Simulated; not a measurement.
# Rb2NaCrF6, r2SCAN: a self-consistent calculation at fixed positions

Program: an electronic-structure code (development build), plane waves with its own PAW datasets. The cell is a slab in vacuum. It was generated, and needn't be a real material.

## Input

Lengths are in Å, energies in eV and positions fractional. Keys for the starting density, mixing and convergence are left out.

```yaml
crystal:
  lattice:
    - [6.0918, 0.0, 0.0]
    - [3.032272, 5.214646, 0.0]
    - [0.0, 0.0, 20.73780875]
  atoms:
    - { symbol: Rb, position: [0.339693, 0.402057, 0.46255357] }
    - { symbol: Rb, position: [0.021009, 0.033609, 0.58825912] }
    - { symbol: Na, position: [0.651686, 0.727968, 0.5221662] }
    - { symbol: Cr, position: [0.054496, 0.033914, 0.40987937], spin: 3.0 }
    - { symbol: F, position: [0.361839, 0.880609, 0.45436362] }
    - { symbol: F, position: [0.52808, 0.500831, 0.57943274] }
    - { symbol: F, position: [0.068657, 0.49493, 0.58482958] }
    - { symbol: F, position: [0.890622, 0.860179, 0.45285957] }
    - { symbol: F, position: [0.903579, 0.35013, 0.45497872] }
    - { symbol: F, position: [0.537397, 0.043447, 0.59012063] }
kpoints:
  mp_grid: { grid: [4, 4, 1], shift: [0.5, 0.5, 0.0] }
magnetization:
  spin_polarized: true
scf:
  occupations: { method: methfessel_paxton, width: 0.0129 }
hamiltonian:
  pseudopotentials: { kind: paw }
  xc: r2scan
efield:
  axis: 3
  dipole_correction: true
  amplitude: 0.206
basis:
  ecutwfc: 500
```

## Result

- Free energy: -16289.7892 eV per cell, -1628.9789 eV per atom (its zero depends on the PAW datasets)
- Energy extrapolated to zero smearing: -16289.7892 eV per cell
- Valence electrons: 83
- k-points at the start of the run: 8
- Spin: collinear
- Total spin moment of the cell: about 3.0 μB

Electrons near each atom are the smooth valence density's integral over a sphere (radii in Å: Rb 1.40, Na 1.40, Cr 1.40, F 0.96). The spheres may overlap, only waves up to 11 Å⁻¹ are summed, and the values aren't ionic charges. The spin moments are the program's own, from other spheres that don't overlap.

| Atom | Electrons | Spin moment, μB |
|---|---|---|
| Rb 1 | 7.46 | 0.00 |
| Rb 2 | 7.44 | 0.00 |
| Na 3 | 8.49 | 0.00 |
| Cr 4 | 13.46 | 2.79 |
| F 5 | 6.75 | 0.01 |
| F 6 | 6.59 | -0.27 |
| F 7 | 6.53 | -0.40 |
| F 8 | 6.71 | 0.04 |
| F 9 | 6.72 | 0.01 |
| F 10 | 6.55 | -0.37 |

Long-wave Fourier components of the smooth valence density, as the integral over the cell of the density times exp(-iG·r), in electrons:

| h k l | d, Å | Re | Im |
|---|---|---|---|
| 0 0 1 | 20.738 | -74.7 | 1.27 |
| 0 0 2 | 10.369 | 52.5 | -1.03 |
| 0 0 3 | 6.913 | -23.6 | -1.58 |
| 1 0 0 | 5.266 | 8.85 | -1.19 |
| 1 1 0 | 5.254 | 4.89 | -9.21 |
| 0 1 0 | 5.215 | 9.67 | 2.38 |
| 0 0 4 | 5.184 | -3.48 | 6.34 |
| 1 0 1 | 5.104 | -9.89 | -7.31 |
| 1 0 -1 | 5.104 | -3.95 | 8.09 |
| 1 1 1 | 5.093 | -7.57 | 2.61 |
| 1 1 -1 | 5.093 | 0.82 | 14.3 |
| 0 1 1 | 5.057 | -7.76 | -9.49 |
| 0 1 -1 | 5.057 | -7.31 | 3.20 |
| 1 0 2 | 4.695 | 7.15 | 14.9 |

This state isn't known to be the ground state.
